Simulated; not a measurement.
# Sr2F2Cl2Cu2As2Mg2, a composed functional: a self-consistent calculation at fixed positions

Program: an electronic-structure code (development build), plane waves with its own PAW datasets. The cell is a stack of two films. It was generated, and needn't be a real material.

## Input

Lengths are in Å, energies in eV and positions fractional. Keys for the starting density, mixing and convergence are left out.

```yaml
crystal:
  lattice:
    - [4.063321, -0.025324, 0.019178]
    - [-0.025324, 4.025435, 0.022487]
    - [0.065613, 0.076932, 13.92022]
  atoms:
    - { symbol: Sr, position: [0.27304, 0.63509, 0.160645] }
    - { symbol: Sr, position: [0.77502, 0.126011, 0.476366] }
    - { symbol: F, position: [0.819816, 0.674225, 0.062927] }
    - { symbol: F, position: [0.345947, 0.140608, 0.04154] }
    - { symbol: Cl, position: [0.341666, 0.607324, 0.391592] }
    - { symbol: Cl, position: [0.778998, 0.159258, 0.26778] }
    - { symbol: Cu, position: [0.193021, 0.552863, 0.760253] }
    - { symbol: Cu, position: [0.697753, 0.114592, 0.774989] }
    - { symbol: As, position: [0.681605, 0.593244, 0.622806] }
    - { symbol: As, position: [0.21217, 0.076086, 0.89684] }
    - { symbol: Mg, position: [0.679731, 0.544257, 0.873537] }
    - { symbol: Mg, position: [0.160606, 0.059522, 0.653557] }
kpoints:
  mp_grid: { grid: [5, 5, 2], shift: [0.5, 0.0, 0.0] }
magnetization:
  spin_polarized: false
scf:
  occupations: { method: fermi_dirac, width: 0.1284 }
  lower_state_search: "off"
hamiltonian:
  pseudopotentials: { kind: paw }
  xc: { exchange: slater, correlation: lyp }
basis:
  ecutwfc: 420
```

## Result

- Free energy: -36738.9681 eV per cell, -3061.5807 eV per atom (its zero depends on the PAW datasets)
- Energy extrapolated to zero smearing: -36738.9168 eV per cell
- Valence electrons: 136
- k-points at the start of the run: 26
- Spin: not polarised

Electrons near each atom are the smooth valence density's integral over a sphere (radii in Å: Sr 1.40, F 0.96, Cl 1.28, Cu 1.40, As 1.40, Mg 1.40). The spheres may overlap, only waves up to 11 Å⁻¹ are summed, and the values aren't ionic charges.

| Atom | Electrons |
|---|---|
| Sr 1 | 8.00 |
| Sr 2 | 8.13 |
| F 3 | 6.63 |
| F 4 | 6.62 |
| Cl 5 | 6.16 |
| Cl 6 | 6.17 |
| Cu 7 | 18.63 |
| Cu 8 | 18.68 |
| As 9 | 14.06 |
| As 10 | 13.96 |
| Mg 11 | 9.18 |
| Mg 12 | 9.18 |

Long-wave Fourier components of the smooth valence density, as its integral over the cell times exp(-iG·r), in electrons:

| h k l | d, Å | Re | Im |
|---|---|---|---|
| 0 0 1 | 13.919 | 9.36 | 46.2 |
| 0 0 2 | 6.960 | -24.0 | 2.00 |
| 0 0 3 | 4.640 | -6.76 | -17.0 |
| 1 0 0 | 4.063 | -3.35 | 1.37 |
| 0 1 0 | 4.025 | -2.64 | -5.10 |
| 1 0 1 | 3.910 | -1.20 | -11.6 |
| 1 0 -1 | 3.890 | 1.41 | -13.6 |
| 0 1 1 | 3.878 | 10.9 | -2.41 |
| 0 1 -1 | 3.855 | -2.65 | -1.28 |
| 1 0 2 | 3.523 | -0.18 | 0.30 |
| 0 1 2 | 3.501 | 20.4 | 11.0 |
| 1 0 -2 | 3.494 | -5.07 | 4.32 |
| 0 0 4 | 3.480 | -2.24 | -7.51 |
| 0 1 -2 | 3.467 | -6.27 | -5.30 |

This state isn't known to be the ground state.
